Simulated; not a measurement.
# CdN2Br2, PBE: a self-consistent calculation at fixed positions

Program: an electronic-structure code (development build), plane waves with its own PAW datasets. The cell is disordered. It was generated, and needn't be a real material.

## Input

Lengths are in Å, energies in eV and positions fractional. Keys for the starting density, mixing and convergence are left out.

```yaml
crystal:
  lattice:
    - [5.497387, -0.299475, -0.047611]
    - [0.076607, 6.068454, 1.221545]
    - [-0.405508, 0.61517, 5.284747]
  atoms:
    - { symbol: Cd, position: [0.588701, 0.218192, 0.238979] }
    - { symbol: "N", position: [0.914811, 0.808854, 0.188264] }
    - { symbol: "N", position: [0.446883, 0.632756, 0.441357] }
    - { symbol: Br, position: [0.344492, 0.857281, 0.847901] }
    - { symbol: Br, position: [0.025463, 0.353855, 0.732774] }
kpoints:
  mp_grid: { grid: [4, 3, 4], shift: [0.0, 0.0, 0.5] }
magnetization:
  spin_polarized: false
scf:
  occupations: { method: gaussian, width: 0.1602 }
  lower_state_search: "off"
hamiltonian:
  pseudopotentials: { kind: paw }
  xc: pbe
basis:
  ecutwfc: 420
```

## Result

- Free energy: -14575.3074 eV per cell, -2915.0615 eV per atom (its zero depends on the PAW datasets)
- Energy extrapolated to zero smearing: -14575.2357 eV per cell
- Valence electrons: 44
- k-points at the start of the run: 24
- Spin: not polarised

Electrons near each atom are the smooth valence density's integral over a sphere (radii in Å: Cd 1.40, N 1.02, Br 1.40). The spheres may overlap, only waves up to 11 Å⁻¹ are summed, and the values aren't ionic charges.

| Atom | Electrons |
|---|---|
| Cd 1 | 18.29 |
| N 2 | 4.01 |
| N 3 | 4.02 |
| Br 4 | 5.73 |
| Br 5 | 5.79 |

Long-wave Fourier components of the smooth valence density, as its integral over the cell times exp(-iG·r), in electrons:

| h k l | d, Å | Re | Im |
|---|---|---|---|
| 0 1 0 | 5.890 | 2.16 | -9.78 |
| 1 0 0 | 5.482 | -12.6 | 4.69 |
| 0 0 1 | 5.060 | 1.15 | -13.1 |
| 0 1 1 | 4.593 | -5.18 | -4.03 |
| 1 -1 0 | 4.045 | -12.4 | -6.73 |
| 1 1 0 | 3.982 | 6.33 | 9.65 |
| 1 0 -1 | 3.880 | -10.9 | -12.8 |
| 1 -1 -1 | 3.681 | 11.8 | -7.46 |
| 1 0 1 | 3.576 | 14.1 | 13.5 |
| 1 1 1 | 3.380 | 19.0 | -5.07 |
| 0 1 -1 | 3.364 | 13.8 | 3.15 |
| 0 2 1 | 2.970 | -10.8 | 17.7 |
| 0 2 0 | 2.945 | -16.1 | -0.96 |
| 1 1 -1 | 2.927 | -20.3 | 8.60 |

This state isn't known to be the ground state.
